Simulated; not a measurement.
# Cs3Se2O8H, a composed functional: a self-consistent calculation at fixed positions

Program: an electronic-structure code (development build), plane waves with its own PAW datasets. The cell is strained, with displaced atoms. It was generated, and needn't be a real material.

## Input

Lengths are in Å, energies in eV and positions fractional. Keys for the starting density, mixing and convergence are left out.

```yaml
crystal:
  lattice:
    - [5.504482, 3.246564, -0.042245]
    - [5.478665, -3.202514, -0.007826]
    - [3.289374, 0.055152, -7.94401]
  atoms:
    - { symbol: Cs, position: [0.996638, 0.005137, 0.996443] }
    - { symbol: Cs, position: [0.211973, 0.20216, 0.390995] }
    - { symbol: Cs, position: [0.800771, 0.810962, 0.608992] }
    - { symbol: Se, position: [0.42123, 0.420483, 0.775782] }
    - { symbol: Se, position: [0.588098, 0.551038, 0.242321] }
    - { symbol: O, position: [0.699527, 0.271018, 0.315638] }
    - { symbol: O, position: [0.712098, 0.296552, 0.696601] }
    - { symbol: O, position: [0.301084, 0.715726, 0.69451] }
    - { symbol: O, position: [0.278345, 0.710046, 0.307571] }
    - { symbol: O, position: [0.391608, 0.379273, 0.9849] }
    - { symbol: O, position: [0.611763, 0.611601, 0.008834] }
    - { symbol: O, position: [0.271287, 0.301669, 0.73183] }
    - { symbol: O, position: [0.715764, 0.705898, 0.254652] }
    - { symbol: H, position: [0.502549, 0.497752, 0.012514] }
kpoints:
  mp_grid: { grid: [4, 4, 3], shift: [0.5, 0.0, 0.0] }
magnetization:
  spin_polarized: false
scf:
  occupations: { method: fermi_dirac }
  lower_state_search: "off"
hamiltonian:
  pseudopotentials: { kind: paw }
  xc: { exchange: pbe, correlation: pbe }
basis:
  ecutwfc: 420
```

## Result

- Free energy: -32502.9753 eV per cell, -2321.6411 eV per atom (its zero depends on the PAW datasets)
- Energy extrapolated to zero smearing: -32502.9753 eV per cell
- Valence electrons: 108
- k-points at the start of the run: 24
- Spin: not polarised

Electrons near each atom are the smooth valence density's integral over a sphere (radii in Å: Cs 1.40, Se 1.40, O 0.95, H 0.66). The spheres may overlap, only waves up to 11 Å⁻¹ are summed, and the values aren't ionic charges.

| Atom | Electrons |
|---|---|
| Cs 1 | 6.70 |
| Cs 2 | 6.70 |
| Cs 3 | 6.69 |
| Se 4 | 18.25 |
| Se 5 | 18.08 |
| O 6 | 5.89 |
| O 7 | 5.81 |
| O 8 | 5.77 |
| O 9 | 5.68 |
| O 10 | 5.78 |
| O 11 | 5.65 |
| O 12 | 5.73 |
| O 13 | 5.81 |
| H 14 | 0.72 |

Long-wave Fourier components of the smooth valence density, as its integral over the cell times exp(-iG·r), in electrons:

| h k l | d, Å | Re | Im |
|---|---|---|---|
| 0 0 1 | 7.929 | 2.33 | 0.40 |
| 1 0 0 | 5.448 | -31.0 | 0.54 |
| 0 1 0 | 5.431 | -31.8 | -2.70 |
| 1 1 1 | 5.297 | -19.2 | -0.54 |
| 1 1 0 | 5.064 | 26.7 | 2.06 |
| 1 0 1 | 5.028 | 11.0 | 0.09 |
| 0 1 1 | 4.964 | 8.01 | -0.03 |
| 0 1 -1 | 4.116 | -20.9 | -0.87 |
| 1 0 -1 | 4.095 | -22.7 | -0.09 |
| 0 0 2 | 3.964 | -31.8 | 2.94 |
| 1 1 2 | 3.950 | -16.1 | 2.05 |
| 1 1 -1 | 3.672 | 31.6 | 0.93 |
| 1 0 2 | 3.598 | 30.8 | -2.85 |
| 0 1 2 | 3.556 | 33.2 | -1.10 |

This state isn't known to be the ground state.
